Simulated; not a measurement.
# HfF2, PBEsol: a self-consistent calculation at fixed positions

Program: an electronic-structure code (development build), plane waves with its own PAW datasets. The cell is a known structure type with other elements put in, at an estimated volume. It was generated, and needn't be a real material.

## Input

Lengths are in Å, energies in eV and positions fractional. Keys for the starting density, mixing and convergence are left out.

```yaml
crystal:
  lattice:
    - [0.0, 2.767692, 2.767692]
    - [2.767692, 0.0, 2.767692]
    - [2.767692, 2.767692, 0.0]
  atoms:
    - { symbol: Hf, position: [0.0, 0.0, 0.0] }
    - { symbol: F, position: [0.25, 0.25, 0.25] }
    - { symbol: F, position: [0.75, 0.75, 0.75] }
kpoints:
  mp_grid: { grid: [6, 6, 6], shift: [0.0, 0.0, 0.0] }
magnetization:
  spin_polarized: false
scf:
  occupations: { method: fermi_dirac }
  lower_state_search: "off"
hamiltonian:
  pseudopotentials: { kind: paw }
  xc: pbesol
basis:
  ecutwfc: 420
```

## Result

- Free energy: -17199.4005 eV per cell, -5733.1335 eV per atom (its zero depends on the PAW datasets)
- Energy extrapolated to zero smearing: -17199.3554 eV per cell
- Valence electrons: 40
- k-points at the start of the run: 16
- Spin: not polarised

Electrons near each atom are the smooth valence density's integral over a sphere (radii in Å: Hf 1.40, F 0.96). The spheres may overlap, only waves up to 11 Å⁻¹ are summed, and the values aren't ionic charges.

| Atom | Electrons |
|---|---|
| Hf 1 | 23.70 |
| F 2 | 6.69 |
| F 3 | 6.69 |

Long-wave Fourier components of the smooth valence density, as its integral over the cell times exp(-iG·r), in electrons:

| h k l | d, Å | Re | Im |
|---|---|---|---|
| 0 0 1 | 3.196 | 17.9 | 0.00 |
| 0 1 0 | 3.196 | 17.9 | 0.00 |
| 1 0 0 | 3.196 | 17.9 | 0.00 |
| 1 1 1 | 3.196 | 17.9 | 0.00 |
| 0 1 1 | 2.768 | 6.16 | 0.00 |
| 1 0 1 | 2.768 | 6.16 | 0.00 |
| 1 1 0 | 2.768 | 6.16 | 0.00 |
| 0 1 -1 | 1.957 | 19.6 | 0.00 |
| 1 0 -1 | 1.957 | 19.6 | 0.00 |
| 1 1 2 | 1.957 | 19.6 | 0.00 |
| 1 2 1 | 1.957 | 19.6 | 0.00 |
| 1 -1 0 | 1.957 | 19.6 | 0.00 |
| 2 1 1 | 1.957 | 19.6 | 0.00 |
| 0 1 2 | 1.669 | 9.49 | 0.00 |

This state isn't known to be the ground state.
